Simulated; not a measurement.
# Nb4Ni4Ge4, PBE +U: a self-consistent calculation at fixed positions

Program: an electronic-structure code (development build), plane waves with its own PAW datasets. The cell is strained, with displaced atoms. It was generated, and needn't be a real material.

## Input

Lengths are in Å, energies in eV and positions fractional. Keys for the starting density, mixing and convergence are left out.

```yaml
crystal:
  lattice:
    - [6.166818, -0.067312, 0.037133]
    - [-0.040195, 3.860652, 0.038773]
    - [0.042464, 0.074255, 7.518571]
  atoms:
    - { symbol: Nb, position: [0.972387, 0.238778, 0.710642] }
    - { symbol: Nb, position: [0.481879, 0.706281, 0.167608] }
    - { symbol: Nb, position: [0.447492, 0.26059, 0.837811] }
    - { symbol: Nb, position: [0.969908, 0.778842, 0.303523] }
    - { symbol: Ni, position: [0.163928, 0.167756, 0.042628] }
    - { symbol: Ni, position: [0.348568, 0.769806, 0.541853] }
    - { symbol: Ni, position: [0.696305, 0.212433, 0.432082] }
    - { symbol: Ni, position: [0.803535, 0.776771, 0.930124] }
    - { symbol: Ge, position: [0.321388, 0.229626, 0.399597] }
    - { symbol: Ge, position: [0.230597, 0.738431, 0.906088] }
    - { symbol: Ge, position: [0.826447, 0.198652, 0.14761] }
    - { symbol: Ge, position: [0.749115, 0.705725, 0.62365] }
kpoints:
  mp_grid: { grid: [3, 5, 3], shift: [0.0, 0.0, 0.0] }
magnetization:
  spin_polarized: false
scf:
  occupations: { method: fermi_dirac }
  lower_state_search: "off"
hamiltonian:
  pseudopotentials: { kind: paw }
  xc: pbe
  hubbard:
    projectors: all-electron-ortho-atomic
    sites: [{ species: Ni, l: d, u: 3.86, j: 0.65 }]
basis:
  ecutwfc: 420
```

## Result

- Free energy: -58741.1875 eV per cell, -4895.0990 eV per atom (its zero depends on the PAW datasets)
- Energy extrapolated to zero smearing: -58741.0576 eV per cell
- Valence electrons: 180
- k-points at the start of the run: 23
- Spin: not polarised

Electrons near each atom are the smooth valence density's integral over a sphere (radii in Å: Nb 1.40, Ni 1.38, Ge 1.40). The spheres may overlap, only waves up to 11 Å⁻¹ are summed, and the values aren't ionic charges.

| Atom | Electrons |
|---|---|
| Nb 1 | 11.34 |
| Nb 2 | 11.28 |
| Nb 3 | 11.45 |
| Nb 4 | 11.52 |
| Ni 5 | 18.59 |
| Ni 6 | 18.01 |
| Ni 7 | 18.10 |
| Ni 8 | 17.94 |
| Ge 9 | 13.48 |
| Ge 10 | 14.00 |
| Ge 11 | 13.81 |
| Ge 12 | 13.53 |

Eigenvalues of the Hubbard occupation matrices (for one spin):

- Ni 5 3d: 0.86 0.89 0.90 0.91 0.92
- Ni 6 3d: 0.87 0.88 0.91 0.92 0.93
- Ni 7 3d: 0.87 0.89 0.90 0.91 0.92
- Ni 8 3d: 0.86 0.87 0.91 0.92 0.92

Long-wave Fourier components of the smooth valence density, as the integral over the cell of the density times exp(-iG·r), in electrons:

| h k l | d, Å | Re | Im |
|---|---|---|---|
| 0 0 1 | 7.517 | 3.86 | -1.53 |
| 1 0 0 | 6.165 | 0.99 | 2.68 |
| 1 0 1 | 4.795 | 21.7 | -7.23 |
| 1 0 -1 | 4.739 | 18.1 | -7.35 |
| 0 1 0 | 3.859 | 15.8 | 1.87 |
| 0 0 2 | 3.759 | 27.9 | 8.33 |
| 0 1 1 | 3.462 | -13.2 | -4.51 |
| 0 1 -1 | 3.406 | 22.7 | 9.72 |
| 1 -1 0 | 3.303 | 8.79 | 2.81 |
| 1 1 0 | 3.240 | 6.23 | -6.17 |
| 1 0 2 | 3.227 | -2.87 | -18.7 |
| 1 0 -2 | 3.192 | -13.7 | -6.83 |
| 2 0 0 | 3.083 | -38.7 | 25.1 |
| 1 -1 -1 | 3.036 | 23.7 | -0.99 |

This state isn't known to be the ground state. Spin polarisation was switched off, and a magnetic state may lie much lower.
